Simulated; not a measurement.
# Mn2Cl6, a composed functional: a self-consistent calculation at fixed positions

Program: an electronic-structure code (development build), plane waves with its own PAW datasets. The cell is a known structure type with other elements put in, at an estimated volume. It was generated, and needn't be a real material.

## Input

Lengths are in Å, energies in eV and positions fractional. Keys for the starting density, mixing and convergence are left out.

```yaml
crystal:
  lattice:
    - [3.28189473, -6.26703109, 0.0]
    - [0.0, 3.99283892, -5.83984061]
    - [4.34274382, 6.26703109, 0.0]
  atoms:
    - { symbol: Mn, position: [0.105, 0.895, 0.315] }
    - { symbol: Mn, position: [0.605, 0.395, 0.815] }
    - { symbol: Cl, position: [0.292, 0.0, 0.0] }
    - { symbol: Cl, position: [0.0, 0.292, 0.0] }
    - { symbol: Cl, position: [0.708, 0.708, 0.0] }
    - { symbol: Cl, position: [0.208, 0.5, 0.5] }
    - { symbol: Cl, position: [0.792, 0.792, 0.5] }
    - { symbol: Cl, position: [0.5, 0.208, 0.5] }
kpoints:
  mp_grid: { grid: [3, 3, 3], shift: [0.0, 0.0, 0.5] }
magnetization:
  spin_polarized: false
scf:
  occupations: { method: fermi_dirac }
  lower_state_search: "off"
hamiltonian:
  pseudopotentials: { kind: paw }
  xc: { exchange: b88, correlation: pbe }
basis:
  ecutwfc: 420
```

## Result

- Free energy: -14307.5213 eV per cell, -1788.4402 eV per atom (its zero depends on the PAW datasets)
- Energy extrapolated to zero smearing: -14307.1388 eV per cell
- Valence electrons: 72
- k-points at the start of the run: 6
- Spin: not polarised

Electrons near each atom are the smooth valence density's integral over a sphere (radii in Å: Mn 1.40, Cl 1.28). The spheres may overlap, only waves up to 11 Å⁻¹ are summed, and the values aren't ionic charges.

| Atom | Electrons |
|---|---|
| Mn 1 | 13.47 |
| Mn 2 | 13.47 |
| Cl 3 | 6.01 |
| Cl 4 | 6.01 |
| Cl 5 | 6.01 |
| Cl 6 | 6.01 |
| Cl 7 | 6.01 |
| Cl 8 | 6.01 |

Long-wave Fourier components of the smooth valence density, as its integral over the cell times exp(-iG·r), in electrons:

| h k l | d, Å | Re | Im |
|---|---|---|---|
| 0 1 1 | 5.173 | 11.6 | -24.5 |
| 1 -1 0 | 5.173 | 11.6 | -24.5 |
| 1 0 -1 | 5.173 | 11.6 | 24.5 |
| 0 1 -1 | 3.792 | -15.7 | 10.9 |
| 1 0 1 | 3.792 | -15.7 | -10.9 |
| 1 -1 -2 | 3.792 | -15.7 | 10.9 |
| 1 -2 -1 | 3.537 | 10.5 | 0.00 |
| 1 1 0 | 3.537 | 10.5 | 0.00 |
| 2 -1 -1 | 3.537 | 10.5 | 0.00 |
| 0 0 2 | 3.219 | 8.17 | 15.5 |
| 1 -2 0 | 3.100 | -0.05 | -17.6 |
| 1 -2 -2 | 3.100 | 0.05 | -17.6 |
| 1 1 1 | 3.100 | -0.05 | -17.6 |
| 1 1 -1 | 3.100 | 0.05 | -17.6 |

This state isn't known to be the ground state.
